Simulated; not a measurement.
# Cd6Lu2, LDA with spin-orbit coupling: a self-consistent calculation at fixed positions

Program: an electronic-structure code (development build), plane waves with its own PAW datasets. The cell is a known structure type with other elements put in, at an estimated volume, with no exact symmetry. It was generated, and needn't be a real material.

## Input

Lengths are in Å, energies in eV and positions fractional. Keys for the starting density, mixing and convergence are left out.

```yaml
crystal:
  lattice:
    - [3.5919506, 5.32232704, -0.01809012]
    - [3.59234365, -5.32259339, -0.01775992]
    - [0.02395589, 0.00014964, -4.82752434]
  atoms:
    - { symbol: Cd, position: [0.298547, 0.098587, 0.785869] }
    - { symbol: Cd, position: [0.730768, 0.884733, 0.253869] }
    - { symbol: Cd, position: [0.128115, 0.329672, 0.267221] }
    - { symbol: Cd, position: [0.879833, 0.733389, 0.751372] }
    - { symbol: Lu, position: [0.364936, 0.642023, 0.730725] }
    - { symbol: Lu, position: [0.648497, 0.379317, 0.275739] }
    - { symbol: Cd, position: [0.833284, 0.190954, 0.768024] }
    - { symbol: Cd, position: [0.177943, 0.830316, 0.244692] }
kpoints:
  mp_grid: { grid: [3, 3, 4], shift: [0.0, 0.0, 0.0] }
magnetization:
  noncollinear: true
  spin_orbit: true
scf:
  occupations: { method: fermi_dirac }
hamiltonian:
  pseudopotentials: { kind: paw_fr }
  xc: lda
basis:
  ecutwfc: 420
```

## Result

- Free energy: -77743.1367 eV per cell, -9717.8921 eV per atom (its zero depends on the PAW datasets)
- Energy extrapolated to zero smearing: -77743.0828 eV per cell
- Valence electrons: 170
- k-points at the start of the run: 19
- Spin: spinor wavefunctions, with every site's spin moment under 0.01 μB

Electrons near each atom are the smooth valence density's integral over a sphere (radii in Å: Cd 1.40, Lu 1.40). The spheres may overlap, only waves up to 11 Å⁻¹ are summed, and the values aren't ionic charges.

| Atom | Electrons |
|---|---|
| Cd 1 | 18.84 |
| Cd 2 | 18.84 |
| Cd 3 | 18.83 |
| Cd 4 | 18.87 |
| Lu 5 | 22.78 |
| Lu 6 | 22.76 |
| Cd 7 | 18.80 |
| Cd 8 | 18.84 |

Long-wave Fourier components of the smooth valence density, as its integral over the cell times exp(-iG·r), in electrons:

| h k l | d, Å | Re | Im |
|---|---|---|---|
| 0 1 0 | 5.955 | 2.46 | 4.56 |
| 1 0 0 | 5.955 | 6.64 | 0.64 |
| 1 -1 0 | 5.322 | 3.82 | -0.27 |
| 0 0 1 | 4.827 | -1.81 | -0.30 |
| 1 0 1 | 3.765 | 12.9 | -4.50 |
| 0 1 1 | 3.765 | -2.13 | 4.81 |
| 0 1 -1 | 3.735 | 17.9 | -7.80 |
| 1 0 -1 | 3.735 | -8.05 | 0.40 |
| 1 1 0 | 3.592 | 18.1 | -0.40 |
| 1 -1 1 | 3.576 | -8.37 | -4.47 |
| 1 -1 -1 | 3.576 | 8.01 | -2.45 |
| 1 -2 0 | 3.182 | 0.87 | -15.0 |
| 2 -1 0 | 3.181 | 2.67 | 9.87 |
| 0 2 0 | 2.978 | -34.0 | 11.8 |

This state isn't known to be the ground state.
